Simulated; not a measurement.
# Lu2Zn2, r2SCAN: a self-consistent calculation at fixed positions

Program: an electronic-structure code (development build), plane waves with its own PAW datasets. The cell is strained, with displaced atoms. It was generated, and needn't be a real material.

## Input

Lengths are in Å, energies in eV and positions fractional. Keys for the starting density, mixing and convergence are left out.

```yaml
crystal:
  lattice:
    - [3.50426, -0.13408, -3.345729]
    - [-0.076609, 3.452096, 0.05747]
    - [3.519886, -0.019139, 3.361355]
  atoms:
    - { symbol: Lu, position: [0.999315, 0.981189, 0.006238] }
    - { symbol: Lu, position: [0.484479, 0.029124, 0.528595] }
    - { symbol: Zn, position: [0.997619, 0.495711, 0.504972] }
    - { symbol: Zn, position: [0.525926, 0.52778, 0.99812] }
kpoints:
  mp_grid: { grid: [4, 5, 4], shift: [0.5, 0.0, 0.0] }
magnetization:
  spin_polarized: false
scf:
  occupations: { method: cold, width: 0.0343 }
  lower_state_search: "off"
hamiltonian:
  pseudopotentials: { kind: paw }
  xc: r2scan
basis:
  ecutwfc: 500
```

## Result

- Free energy: -36140.0552 eV per cell, -9035.0138 eV per atom (its zero depends on the PAW datasets)
- Energy extrapolated to zero smearing: -36140.0553 eV per cell
- Valence electrons: 74
- k-points at the start of the run: 40
- Spin: not polarised

Electrons near each atom are the smooth valence density's integral over a sphere (radii in Å: Lu 1.40, Zn 1.40). The spheres may overlap, only waves up to 11 Å⁻¹ are summed, and the values aren't ionic charges.

| Atom | Electrons |
|---|---|
| Lu 1 | 22.89 |
| Lu 2 | 22.87 |
| Zn 3 | 11.39 |
| Zn 4 | 11.41 |

Long-wave Fourier components of the smooth valence density, as its integral over the cell times exp(-iG·r), in electrons:

| h k l | d, Å | Re | Im |
|---|---|---|---|
| 0 0 1 | 4.862 | 0.33 | 3.40 |
| 1 0 0 | 4.834 | 0.24 | -0.12 |
| 1 0 1 | 3.510 | 18.9 | -0.64 |
| 0 1 0 | 3.448 | 18.4 | 0.17 |
| 1 0 -1 | 3.352 | 17.8 | 6.96 |
| 1 -1 0 | 2.883 | 0.55 | -6.32 |
| 0 1 -1 | 2.821 | -0.07 | 4.64 |
| 0 1 1 | 2.805 | 1.13 | 8.41 |
| 1 1 0 | 2.737 | -0.52 | 0.38 |
| 1 -1 1 | 2.516 | 45.4 | -0.94 |
| 1 -1 -1 | 2.445 | 43.2 | 5.66 |
| 0 0 2 | 2.431 | 43.5 | -6.68 |
| 2 0 0 | 2.417 | 43.7 | 0.85 |
| 1 1 1 | 2.407 | 43.2 | -4.91 |

This state isn't known to be the ground state.
